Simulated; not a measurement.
# Zn8Sb8, r2SCAN: a self-consistent calculation at fixed positions

Program: an electronic-structure code (development build), plane waves with its own PAW datasets. The cell is a known structure type with other elements put in, at an estimated volume, with no exact symmetry. It was generated, and needn't be a real material.

## Input

Lengths are in Å, energies in eV and positions fractional. Keys for the starting density, mixing and convergence are left out.

```yaml
crystal:
  lattice:
    - [6.22913978, -0.01832103, 0.02837506]
    - [-0.0228088, 7.82152386, -0.13156452]
    - [0.03703221, -0.13792118, 8.1589882]
  atoms:
    - { symbol: Zn, position: [0.453857, 0.133113, 0.932502] }
    - { symbol: Zn, position: [0.009231, 0.882169, 0.366912] }
    - { symbol: Zn, position: [0.957793, 0.364899, 0.161789] }
    - { symbol: Zn, position: [0.544544, 0.592913, 0.657386] }
    - { symbol: Zn, position: [0.542363, 0.898293, 0.128704] }
    - { symbol: Zn, position: [0.967012, 0.06319, 0.686365] }
    - { symbol: Zn, position: [0.105081, 0.652942, 0.879786] }
    - { symbol: Zn, position: [0.440036, 0.393446, 0.371836] }
    - { symbol: Sb, position: [0.080356, 0.04572, 0.127726] }
    - { symbol: Sb, position: [0.345402, 0.926053, 0.634146] }
    - { symbol: Sb, position: [0.595129, 0.443647, 0.874872] }
    - { symbol: Sb, position: [0.840274, 0.614118, 0.383837] }
    - { symbol: Sb, position: [0.874458, 0.942495, 0.892471] }
    - { symbol: Sb, position: [0.632283, 0.076763, 0.409811] }
    - { symbol: Sb, position: [0.350647, 0.58594, 0.081195] }
    - { symbol: Sb, position: [0.156731, 0.381922, 0.56919] }
kpoints:
  mp_grid: { grid: [3, 3, 3], shift: [0.5, 0.5, 0.0] }
magnetization:
  spin_polarized: false
scf:
  occupations: { method: gaussian, width: 0.1041 }
  lower_state_search: "off"
hamiltonian:
  pseudopotentials: { kind: paw }
  xc: r2scan
basis:
  ecutwfc: 500
```

## Result

- Free energy: -78591.8905 eV per cell, -4911.9932 eV per atom (its zero depends on the PAW datasets)
- Energy extrapolated to zero smearing: -78591.8864 eV per cell
- Valence electrons: 216
- k-points at the start of the run: 14
- Spin: not polarised

Electrons near each atom are the smooth valence density's integral over a sphere (radii in Å: Zn 1.40, Sb 1.40). The spheres may overlap, only waves up to 11 Å⁻¹ are summed, and the values aren't ionic charges.

| Atom | Electrons |
|---|---|
| Zn 1 | 11.12 |
| Zn 2 | 11.49 |
| Zn 3 | 11.02 |
| Zn 4 | 11.44 |
| Zn 5 | 11.17 |
| Zn 6 | 11.75 |
| Zn 7 | 11.22 |
| Zn 8 | 11.22 |
| Sb 9 | 13.40 |
| Sb 10 | 13.12 |
| Sb 11 | 13.47 |
| Sb 12 | 13.17 |
| Sb 13 | 13.70 |
| Sb 14 | 13.12 |
| Sb 15 | 13.38 |
| Sb 16 | 13.10 |

Long-wave Fourier components of the smooth valence density, as its integral over the cell times exp(-iG·r), in electrons:

| h k l | d, Å | Re | Im |
|---|---|---|---|
| 0 0 1 | 8.155 | 4.73 | -0.81 |
| 0 1 0 | 7.818 | 8.39 | 4.38 |
| 1 0 0 | 6.229 | -0.74 | -4.68 |
| 0 1 -1 | 5.741 | 7.01 | 3.00 |
| 0 1 1 | 5.551 | 1.44 | 4.50 |
| 1 0 1 | 4.972 | 4.11 | -11.3 |
| 1 0 -1 | 4.929 | -8.70 | 3.79 |
| 1 -1 0 | 4.885 | 18.6 | 2.81 |
| 1 1 0 | 4.858 | 15.6 | 11.5 |
| 1 -1 1 | 4.244 | -2.63 | 11.9 |
| 1 1 -1 | 4.200 | 12.7 | -13.1 |
| 1 1 1 | 4.149 | 17.5 | 16.8 |
| 1 -1 -1 | 4.140 | -7.37 | -2.48 |
| 0 0 2 | 4.078 | 9.71 | 5.08 |

This state isn't known to be the ground state.
